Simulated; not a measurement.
# O4YClBi2GaMn3N, PBE: a self-consistent calculation at fixed positions

Program: an electronic-structure code (development build), plane waves with its own PAW datasets. The cell is a stack of two films. It was generated, and needn't be a real material.

## Input

Lengths are in Å, energies in eV and positions fractional. Keys for the starting density, mixing and convergence are left out.

```yaml
crystal:
  lattice:
    - [3.978469, -0.00674, 0.02512]
    - [-0.00674, 3.978932, 0.007709]
    - [0.08423, 0.025848, 13.290296]
  atoms:
    - { symbol: O, position: [0.043224, 0.293985, 0.160402] }
    - { symbol: O, position: [0.541692, 0.818882, 0.163869] }
    - { symbol: O, position: [0.043762, 0.296579, 0.371228] }
    - { symbol: O, position: [0.528367, 0.813754, 0.366984] }
    - { symbol: "Y", position: [0.038348, 0.822289, 0.2639] }
    - { symbol: Cl, position: [0.042715, 0.798827, 0.603201] }
    - { symbol: Bi, position: [0.541039, 0.289545, 0.072611] }
    - { symbol: Bi, position: [0.557611, 0.302672, 0.455719] }
    - { symbol: Ga, position: [0.296995, 0.314964, 0.763912] }
    - { symbol: Mn, position: [0.290274, 0.784277, 0.918547] }
    - { symbol: Mn, position: [0.74986, 0.30235, 0.915725] }
    - { symbol: Mn, position: [0.781749, 0.807457, 0.766957] }
    - { symbol: "N", position: [0.772491, 0.794479, 0.918616] }
kpoints:
  mp_grid: { grid: [5, 5, 2], shift: [0.0, 0.5, 0.0] }
magnetization:
  spin_polarized: false
scf:
  occupations: { method: fermi_dirac }
  lower_state_search: "off"
hamiltonian:
  pseudopotentials: { kind: paw }
  xc: pbe
basis:
  ecutwfc: 420
```

## Result

- Free energy: -47855.9805 eV per cell, -3681.2293 eV per atom (its zero depends on the PAW datasets)
- Energy extrapolated to zero smearing: -47855.7789 eV per cell
- Valence electrons: 135
- k-points at the start of the run: 26
- Spin: not polarised

Electrons near each atom are the smooth valence density's integral over a sphere (radii in Å: O 0.95, Y 1.40, Cl 1.28, Bi 1.40, Ga 1.40, Mn 1.40, N 1.02). The spheres may overlap, only waves up to 11 Å⁻¹ are summed, and the values aren't ionic charges.

| Atom | Electrons |
|---|---|
| O 1 | 5.64 |
| O 2 | 5.64 |
| O 3 | 5.65 |
| O 4 | 5.64 |
| Y 5 | 8.84 |
| Cl 6 | 6.21 |
| Bi 7 | 12.93 |
| Bi 8 | 12.64 |
| Ga 9 | 11.82 |
| Mn 10 | 14.72 |
| Mn 11 | 15.16 |
| Mn 12 | 14.39 |
| N 13 | 4.95 |

Long-wave Fourier components of the smooth valence density, as its integral over the cell times exp(-iG·r), in electrons:

| h k l | d, Å | Re | Im |
|---|---|---|---|
| 0 0 1 | 13.289 | 23.3 | 8.80 |
| 0 0 2 | 6.645 | -3.47 | 26.2 |
| 0 0 3 | 4.430 | -9.89 | -7.08 |
| 0 1 0 | 3.979 | -0.09 | -3.04 |
| 1 0 0 | 3.978 | -10.9 | 8.80 |
| 1 0 1 | 3.824 | -9.15 | 5.49 |
| 0 1 1 | 3.816 | -7.47 | -1.08 |
| 0 1 -1 | 3.808 | 6.36 | 1.58 |
| 1 0 -1 | 3.798 | -2.68 | 3.21 |
| 1 0 2 | 3.432 | -21.8 | 2.76 |
| 0 1 2 | 3.420 | -10.1 | -16.9 |
| 0 1 -2 | 3.408 | -3.25 | -15.4 |
| 1 0 -2 | 3.394 | -12.6 | 7.91 |
| 0 0 4 | 3.322 | -4.82 | 16.0 |

This state isn't known to be the ground state.
